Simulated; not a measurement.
# Ge6Ce2Al4, PBE: a self-consistent calculation at fixed positions

Program: an electronic-structure code (development build), plane waves with its own PAW datasets. The cell is a known structure type with other elements put in, at an estimated volume. It was generated, and needn't be a real material.

## Input

Lengths are in Å, energies in eV and positions fractional. Keys for the starting density, mixing and convergence are left out.

```yaml
crystal:
  lattice:
    - [2.8229967, 4.88957639, 0.0]
    - [-2.8229967, 4.88957639, 3.99498786]
    - [5.6459934, 0.0, 3.99498786]
  atoms:
    - { symbol: Ge, position: [0.0, 0.0, 0.5] }
    - { symbol: Ge, position: [0.5, 0.5, 0.0] }
    - { symbol: Ge, position: [0.25, 0.25, 0.25] }
    - { symbol: Ge, position: [0.75, 0.75, 0.75] }
    - { symbol: Ge, position: [0.0, 0.5, 0.0] }
    - { symbol: Ge, position: [0.5, 0.0, 0.5] }
    - { symbol: Ce, position: [0.0, 0.0, 0.0] }
    - { symbol: Ce, position: [0.5, 0.5, 0.5] }
    - { symbol: Al, position: [0.0, 0.6667, 0.3333] }
    - { symbol: Al, position: [0.5, 0.1667, 0.8333] }
    - { symbol: Al, position: [0.49995, 0.83335, 0.16665] }
    - { symbol: Al, position: [0.99995, 0.33335, 0.66665] }
kpoints:
  mp_grid: { grid: [4, 3, 3], shift: [0.0, 0.5, 0.5] }
magnetization:
  spin_polarized: true
scf:
  occupations: { method: fermi_dirac }
hamiltonian:
  pseudopotentials: { kind: paw }
  xc: pbe
basis:
  ecutwfc: 420
```

## Result

- Free energy: -41071.0958 eV per cell, -3422.5913 eV per atom (its zero depends on the PAW datasets)
- Energy extrapolated to zero smearing: -41070.8350 eV per cell
- Valence electrons: 120
- k-points at the start of the run: 19
- Spin: collinear
- Total spin moment of the cell: about 1.9 μB

Electrons near each atom are the smooth valence density's integral over a sphere (radii in Å: Ge 1.40, Ce 1.40, Al 1.40). The spheres may overlap, only waves up to 11 Å⁻¹ are summed, and the values aren't ionic charges. The spin moments are the program's own, from other spheres that don't overlap.

| Atom | Electrons | Spin moment, μB |
|---|---|---|
| Ge 1 | 13.11 | -0.01 |
| Ge 2 | 13.11 | -0.01 |
| Ge 3 | 13.10 | -0.01 |
| Ge 4 | 13.10 | -0.01 |
| Ge 5 | 13.10 | -0.01 |
| Ge 6 | 13.10 | -0.01 |
| Ce 7 | 9.29 | 0.79 |
| Ce 8 | 9.29 | 0.79 |
| Al 9 | 2.47 | 0.01 |
| Al 10 | 2.47 | 0.01 |
| Al 11 | 2.47 | 0.01 |
| Al 12 | 2.47 | 0.01 |

Long-wave Fourier components of the smooth valence density, as its integral over the cell times exp(-iG·r), in electrons:

| h k l | d, Å | Re | Im |
|---|---|---|---|
| 1 1 0 | 4.890 | -11.0 | 0.00 |
| 0 1 -1 | 4.890 | -11.1 | 0.00 |
| 1 0 1 | 4.890 | -11.0 | 0.00 |
| 0 1 1 | 3.995 | -48.4 | 0.00 |
| 1 2 1 | 3.094 | 28.1 | 0.00 |
| 1 0 -1 | 3.094 | 28.1 | 0.00 |
| 0 2 0 | 3.094 | 28.1 | 0.00 |
| 1 -1 0 | 3.094 | 28.1 | 0.00 |
| 0 0 2 | 3.094 | 28.1 | 0.00 |
| 1 1 2 | 3.094 | 28.1 | 0.00 |
| 1 2 -1 | 2.823 | -9.21 | 0.00 |
| 2 1 1 | 2.823 | -9.18 | 0.00 |
| 1 -1 2 | 2.823 | -9.21 | 0.00 |
| 2 2 0 | 2.445 | 56.8 | 0.00 |

This state isn't known to be the ground state. An open f shell has many self-consistent states, and a run often ends in a higher one.
